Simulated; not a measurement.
# Rb2Se6Pb, PBE: a self-consistent calculation at fixed positions

Program: an electronic-structure code (development build), plane waves with its own PAW datasets. The cell is a known structure type with other elements put in, at an estimated volume. It was generated, and needn't be a real material.

## Input

Lengths are in Å, energies in eV and positions fractional. Keys for the starting density, mixing and convergence are left out.

```yaml
crystal:
  lattice:
    - [0.0, 5.03715, 5.03715]
    - [5.03715, 0.0, 5.03715]
    - [5.03715, 5.03715, 0.0]
  atoms:
    - { symbol: Rb, position: [0.25, 0.25, 0.25] }
    - { symbol: Rb, position: [0.75, 0.75, 0.75] }
    - { symbol: Se, position: [0.76, 0.24, 0.24] }
    - { symbol: Se, position: [0.24, 0.76, 0.24] }
    - { symbol: Se, position: [0.24, 0.76, 0.76] }
    - { symbol: Se, position: [0.76, 0.24, 0.76] }
    - { symbol: Se, position: [0.24, 0.24, 0.76] }
    - { symbol: Se, position: [0.76, 0.76, 0.24] }
    - { symbol: Pb, position: [0.0, 0.0, 0.0] }
kpoints:
  mp_grid: { grid: [3, 3, 3], shift: [0.0, 0.0, 0.0] }
magnetization:
  spin_polarized: false
scf:
  occupations: { method: cold, width: 0.2083 }
  lower_state_search: "off"
hamiltonian:
  pseudopotentials: { kind: paw }
  xc: pbe
basis:
  ecutwfc: 420
```

## Result

- Free energy: -51252.3776 eV per cell, -5694.7086 eV per atom (its zero depends on the PAW datasets)
- Energy extrapolated to zero smearing: -51252.3976 eV per cell
- Valence electrons: 128
- k-points at the start of the run: 4
- Spin: not polarised

Electrons near each atom are the smooth valence density's integral over a sphere (radii in Å: Rb 1.40, Se 1.40, Pb 1.40). The spheres may overlap, only waves up to 11 Å⁻¹ are summed, and the values aren't ionic charges.

| Atom | Electrons |
|---|---|
| Rb 1 | 7.47 |
| Rb 2 | 7.47 |
| Se 3 | 14.92 |
| Se 4 | 14.92 |
| Se 5 | 14.92 |
| Se 6 | 14.92 |
| Se 7 | 14.92 |
| Se 8 | 14.92 |
| Pb 9 | 12.75 |

Long-wave Fourier components of the smooth valence density, as its integral over the cell times exp(-iG·r), in electrons:

| h k l | d, Å | Re | Im |
|---|---|---|---|
| 0 0 1 | 5.816 | 16.8 | 0.00 |
| 0 1 0 | 5.816 | 16.8 | 0.00 |
| 1 0 0 | 5.816 | 16.8 | 0.00 |
| 1 1 1 | 5.816 | 16.8 | 0.00 |
| 0 1 1 | 5.037 | 25.3 | 0.00 |
| 1 0 1 | 5.037 | 25.3 | 0.00 |
| 1 1 0 | 5.037 | 25.3 | 0.00 |
| 0 1 -1 | 3.562 | -4.93 | 0.00 |
| 1 0 -1 | 3.562 | -4.93 | 0.00 |
| 1 1 2 | 3.562 | -4.93 | 0.00 |
| 1 2 1 | 3.562 | -4.93 | 0.00 |
| 1 -1 0 | 3.562 | -4.93 | 0.00 |
| 2 1 1 | 3.562 | -4.93 | 0.00 |
| 0 1 2 | 3.038 | 6.19 | 0.00 |

This state isn't known to be the ground state.
